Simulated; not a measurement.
# Cu5Y, a composed functional: a self-consistent calculation at fixed positions

Program: an electronic-structure code (development build), plane waves with its own PAW datasets. The cell matches entry 2106139 of the Crystallography Open Database, at 0.969 times its volume per atom.

## Input

Lengths are in Å, energies in eV and positions fractional. Keys for the starting density, mixing and convergence are left out.

```yaml
crystal:
  lattice:
    - [4.95313312, 0.0, 0.0]
    - [-2.47656656, 4.28954193, 0.0]
    - [0.0, 0.0, 4.05454274]
  atoms:
    - { symbol: Cu, position: [0.5, 0.0, 0.5], spin: 1.0 }
    - { symbol: Cu, position: [0.5, 0.5, 0.5], spin: 1.0 }
    - { symbol: Cu, position: [0.0, 0.5, 0.5], spin: 1.0 }
    - { symbol: Cu, position: [0.3333, 0.6667, 0.0], spin: 1.0 }
    - { symbol: Cu, position: [0.6666, 0.3333, 0.0], spin: 1.0 }
    - { symbol: "Y", position: [0.0, 0.0, 0.0], spin: 0.0 }
kpoints:
  mp_grid: { grid: [3, 3, 3], shift: [0, 0, 0] }
magnetization:
  spin_polarized: true
scf:
  occupations: { method: fermi_dirac }
hamiltonian:
  pseudopotentials: { kind: paw }
  xc:
    exchange: pbe
    correlation: pbe
    exx: [{ coeff: 0.165, omega: 0.749 }, { coeff: 0.135 }]
basis:
  ecutwfc: 420
```

## Result

The hybrid ran on the mesh above. Its free energy and density were then corrected to a 4×4×5 mesh, by adding the change that a PBE run showed between the two meshes.

- Free energy: -36973.6449 eV per cell, -6162.2741 eV per atom (its zero depends on the PAW datasets)
- Valence electrons: 106
- k-points at the start of the run: 8
- Spin: collinear
- Total spin moment of the cell: about 1.1 μB

Electrons near each atom are the smooth valence density's integral over a sphere (radii in Å: Cu 1.40, Y 1.40). The spheres may overlap, only waves up to 11 Å⁻¹ are summed, and the values aren't ionic charges. The spin moments are the program's own, from other spheres that don't overlap.

| Atom | Electrons | Spin moment, μB |
|---|---|---|
| Cu 1 | 18.93 | 0.11 |
| Cu 2 | 18.93 | 0.11 |
| Cu 3 | 18.93 | 0.11 |
| Cu 4 | 18.89 | 0.06 |
| Cu 5 | 18.89 | 0.06 |
| Y 6 | 8.78 | 0.15 |

Long-wave Fourier components of the smooth valence density, as its integral over the cell times exp(-iG·r), in electrons:

| h k l | d, Å | Re | Im |
|---|---|---|---|
| 0 1 0 | 4.290 | -25.8 | 0.00 |
| 1 0 0 | 4.290 | -25.9 | -0.01 |
| 1 -1 0 | 4.290 | -25.9 | -0.01 |
| 0 0 1 | 4.054 | -9.28 | 0.00 |
| 0 1 1 | 2.947 | 5.11 | 0.00 |
| 0 1 -1 | 2.947 | 5.11 | 0.00 |
| 1 0 1 | 2.947 | 5.10 | 0.00 |
| 1 0 -1 | 2.947 | 5.10 | 0.00 |
| 1 -1 1 | 2.947 | 5.10 | 0.00 |
| 1 -1 -1 | 2.947 | 5.10 | 0.00 |
| 1 1 0 | 2.477 | 17.2 | 0.01 |
| 1 -2 0 | 2.477 | 17.2 | 0.01 |
| 2 -1 0 | 2.477 | 17.2 | 0.02 |
| 0 2 0 | 2.145 | 27.2 | 0.00 |

This state isn't known to be the ground state.
